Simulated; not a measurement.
# CrO3Sr, r2SCAN0: a self-consistent calculation at fixed positions

Program: an electronic-structure code (development build), plane waves with its own PAW datasets. The cell is a known structure type with other elements put in, then strained and with its atoms displaced. It was generated, and needn't be a real material.

## Input

Lengths are in Å, energies in eV and positions fractional. Keys for the starting density, mixing and convergence are left out.

```yaml
crystal:
  lattice:
    - [3.86285, -0.040862, 0.029203]
    - [-0.040862, 3.84385, -0.043632]
    - [0.029203, -0.043632, 3.683227]
  atoms:
    - { symbol: Cr, position: [0.457327, 0.524298, 0.49256], spin: 3.0 }
    - { symbol: O, position: [0.529457, 0.492396, 0.978678] }
    - { symbol: O, position: [0.997263, 0.464594, 0.465833] }
    - { symbol: O, position: [0.521998, 0.045767, 0.493399] }
    - { symbol: Sr, position: [0.963223, 0.998509, 0.053683] }
kpoints:
  mp_grid: { grid: [5, 5, 5], shift: [0, 0, 0] }
magnetization:
  spin_polarized: true
scf:
  occupations: { method: fermi_dirac }
hamiltonian:
  pseudopotentials: { kind: paw }
  xc: r2scan0
basis:
  ecutwfc: 500
```

## Result

- Free energy: -8644.6231 eV per cell, -1728.9246 eV per atom (its zero depends on the PAW datasets)
- Energy extrapolated to zero smearing: -8644.6231 eV per cell
- Valence electrons: 42
- k-points at the start of the run: 63
- Spin: collinear
- Total spin moment of the cell: about 2.0 μB

Electrons near each atom are the smooth valence density's integral over a sphere (radii in Å: Cr 1.40, O 0.95, Sr 1.40). The spheres may overlap, only waves up to 11 Å⁻¹ are summed, and the values aren't ionic charges. The spin moments are the program's own, from other spheres that don't overlap.

| Atom | Electrons | Spin moment, μB |
|---|---|---|
| Cr 1 | 14.76 | 1.65 |
| O 2 | 5.83 | -0.04 |
| O 3 | 5.81 | -0.05 |
| O 4 | 5.83 | 0.06 |
| Sr 5 | 8.20 | 0.00 |

Long-wave Fourier components of the smooth valence density, as the integral over the cell of the density times exp(-iG·r), in electrons:

| h k l | d, Å | Re | Im |
|---|---|---|---|
| 1 0 0 | 3.862 | -9.30 | 0.33 |
| 0 1 0 | 3.842 | -9.44 | -1.21 |
| 0 0 1 | 3.682 | -9.78 | -3.01 |
| 1 -1 0 | 2.753 | 7.59 | 3.72 |
| 1 1 0 | 2.696 | 8.57 | 2.16 |
| 0 1 -1 | 2.690 | 8.09 | 1.47 |
| 1 0 1 | 2.685 | 7.95 | 1.07 |
| 1 0 -1 | 2.645 | 7.59 | 5.40 |
| 0 1 1 | 2.629 | 7.63 | -0.12 |
| 1 -1 1 | 2.234 | 6.96 | -3.30 |
| 1 1 -1 | 2.181 | 5.04 | -1.39 |
| 1 -1 -1 | 2.177 | 5.50 | -3.44 |
| 1 1 1 | 2.169 | 5.41 | -1.23 |
| 2 0 0 | 1.931 | 15.7 | 2.37 |

This state isn't known to be the ground state. A hybrid can settle in a wrong state on a partly filled d or f shell, so these values are doubtful.
